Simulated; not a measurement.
# Tl2Pd, a composed functional: a self-consistent calculation at fixed positions

Program: an electronic-structure code (development build), plane waves with its own PAW datasets. The cell is a known structure type with other elements put in, then strained and with its atoms displaced. It was generated, and needn't be a real material.

## Input

Lengths are in Å, energies in eV and positions fractional. Keys for the starting density, mixing and convergence are left out.

```yaml
crystal:
  lattice:
    - [4.820058, -0.009021, -0.045732]
    - [-0.009021, 4.80718, -0.002458]
    - [-0.028423, -0.001527, 3.076376]
  atoms:
    - { symbol: Tl, position: [0.029713, 0.491705, 0.530907] }
    - { symbol: Tl, position: [0.479705, 0.003206, 0.51076] }
    - { symbol: Pd, position: [0.995455, 0.981288, 0.029364] }
kpoints:
  mp_grid: { grid: [2, 2, 4], shift: [0, 0, 0] }
magnetization:
  spin_polarized: false
scf:
  occupations: { method: fermi_dirac, width: 0.0509 }
hamiltonian:
  pseudopotentials: { kind: paw }
  xc:
    exchange: pbe
    correlation: pbe
    exx: [{ coeff: 0.256, omega: 0.572 }, { coeff: 0.087 }]
basis:
  ecutwfc: 420
```

## Result

The hybrid ran on the mesh above. Its free energy and density were then corrected to a 4×4×6 mesh, by adding the change that a PBE run showed between the two meshes.

- Free energy: -29868.6362 eV per cell, -9956.2121 eV per atom (its zero depends on the PAW datasets)
- Valence electrons: 44
- k-points at the start of the run: 12
- Spin: not polarised

Electrons near each atom are the smooth valence density's integral over a sphere (radii in Å: Tl 1.40, Pd 1.40). The spheres may overlap, only waves up to 11 Å⁻¹ are summed, and the values aren't ionic charges.

| Atom | Electrons |
|---|---|
| Tl 1 | 11.34 |
| Tl 2 | 11.34 |
| Pd 3 | 17.36 |

Long-wave Fourier components of the smooth valence density, as its integral over the cell times exp(-iG·r), in electrons:

| h k l | d, Å | Re | Im |
|---|---|---|---|
| 1 0 0 | 4.819 | 15.0 | -2.66 |
| 0 1 0 | 4.807 | 15.0 | 1.06 |
| 1 -1 0 | 3.410 | -2.58 | -0.44 |
| 1 1 0 | 3.397 | -2.85 | 2.08 |
| 0 0 1 | 3.076 | -2.23 | -0.35 |
| 1 0 -1 | 2.615 | 9.97 | 3.27 |
| 0 1 -1 | 2.592 | 9.58 | 4.19 |
| 0 1 1 | 2.590 | 10.1 | -0.99 |
| 1 0 1 | 2.571 | 10.4 | 0.89 |
| 2 0 0 | 2.410 | 19.4 | -0.11 |
| 0 2 0 | 2.404 | 19.6 | 2.52 |
| 1 -1 -1 | 2.298 | 18.5 | 1.66 |
| 1 1 -1 | 2.296 | 18.1 | 4.03 |
| 1 -1 1 | 2.270 | 17.6 | -4.03 |

This state isn't known to be the ground state.
